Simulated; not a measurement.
# S8Zn2In4, LDA: a self-consistent calculation at fixed positions

Program: an electronic-structure code (development build), plane waves with its own PAW datasets. The cell is strained, with displaced atoms. It was generated, and needn't be a real material.

## Input

Lengths are in Å, energies in eV and positions fractional. Keys for the starting density, mixing and convergence are left out.

```yaml
crystal:
  lattice:
    - [-0.093407, 5.284729, 5.201622]
    - [5.204988, -0.038876, 5.147091]
    - [5.271372, 5.296582, -0.105259]
  atoms:
    - { symbol: S, position: [0.393635, 0.36283, 0.391753] }
    - { symbol: S, position: [0.413767, 0.855447, 0.873315] }
    - { symbol: S, position: [0.38048, 0.397824, 0.833394] }
    - { symbol: S, position: [0.870551, 0.389716, 0.851347] }
    - { symbol: S, position: [0.834843, 0.394975, 0.381406] }
    - { symbol: S, position: [0.858118, 0.875971, 0.864591] }
    - { symbol: S, position: [0.346889, 0.826254, 0.415162] }
    - { symbol: S, position: [0.872013, 0.85476, 0.419302] }
    - { symbol: Zn, position: [0.497321, 0.520992, 0.449402] }
    - { symbol: Zn, position: [0.762366, 0.72457, 0.745684] }
    - { symbol: In, position: [0.11771, 0.135846, 0.106266] }
    - { symbol: In, position: [0.643283, 0.118851, 0.083375] }
    - { symbol: In, position: [0.062492, 0.141198, 0.651732] }
    - { symbol: In, position: [0.151595, 0.576676, 0.133962] }
kpoints:
  mp_grid: { grid: [3, 3, 3], shift: [0.0, 0.5, 0.5] }
magnetization:
  spin_polarized: false
scf:
  occupations: { method: gaussian, width: 0.2029 }
  lower_state_search: "off"
hamiltonian:
  pseudopotentials: { kind: paw }
  xc: lda
basis:
  ecutwfc: 420
```

## Result

- Free energy: -35279.6406 eV per cell, -2519.9743 eV per atom (its zero depends on the PAW datasets)
- Energy extrapolated to zero smearing: -35279.6241 eV per cell
- Valence electrons: 124
- k-points at the start of the run: 14
- Spin: not polarised

Electrons near each atom are the smooth valence density's integral over a sphere (radii in Å: S 1.32, Zn 1.40, In 1.40). The spheres may overlap, only waves up to 11 Å⁻¹ are summed, and the values aren't ionic charges.

| Atom | Electrons |
|---|---|
| S 1 | 5.51 |
| S 2 | 5.29 |
| S 3 | 5.26 |
| S 4 | 5.59 |
| S 5 | 5.40 |
| S 6 | 5.42 |
| S 7 | 5.52 |
| S 8 | 5.39 |
| Zn 9 | 12.70 |
| Zn 10 | 12.40 |
| In 11 | 11.30 |
| In 12 | 11.37 |
| In 13 | 11.47 |
| In 14 | 11.32 |

Long-wave Fourier components of the smooth valence density, as its integral over the cell times exp(-iG·r), in electrons:

| h k l | d, Å | Re | Im |
|---|---|---|---|
| 0 0 1 | 6.160 | 4.61 | -0.15 |
| 1 0 0 | 6.142 | 5.70 | 0.66 |
| 0 1 0 | 6.056 | -2.76 | -4.25 |
| 1 1 1 | 5.997 | 0.82 | 1.64 |
| 1 0 1 | 5.310 | -5.53 | 4.12 |
| 0 1 1 | 5.283 | 4.20 | -0.26 |
| 1 1 0 | 5.225 | 3.84 | -1.24 |
| 1 0 -1 | 3.773 | 20.1 | -5.86 |
| 1 -1 0 | 3.755 | 18.4 | 9.56 |
| 0 1 -1 | 3.743 | 18.7 | -10.8 |
| 1 1 2 | 3.735 | 17.0 | 9.37 |
| 2 1 1 | 3.706 | 17.3 | 5.65 |
| 1 2 1 | 3.660 | 18.8 | -0.64 |
| 1 -1 -1 | 3.213 | -19.4 | -13.4 |

This state isn't known to be the ground state.
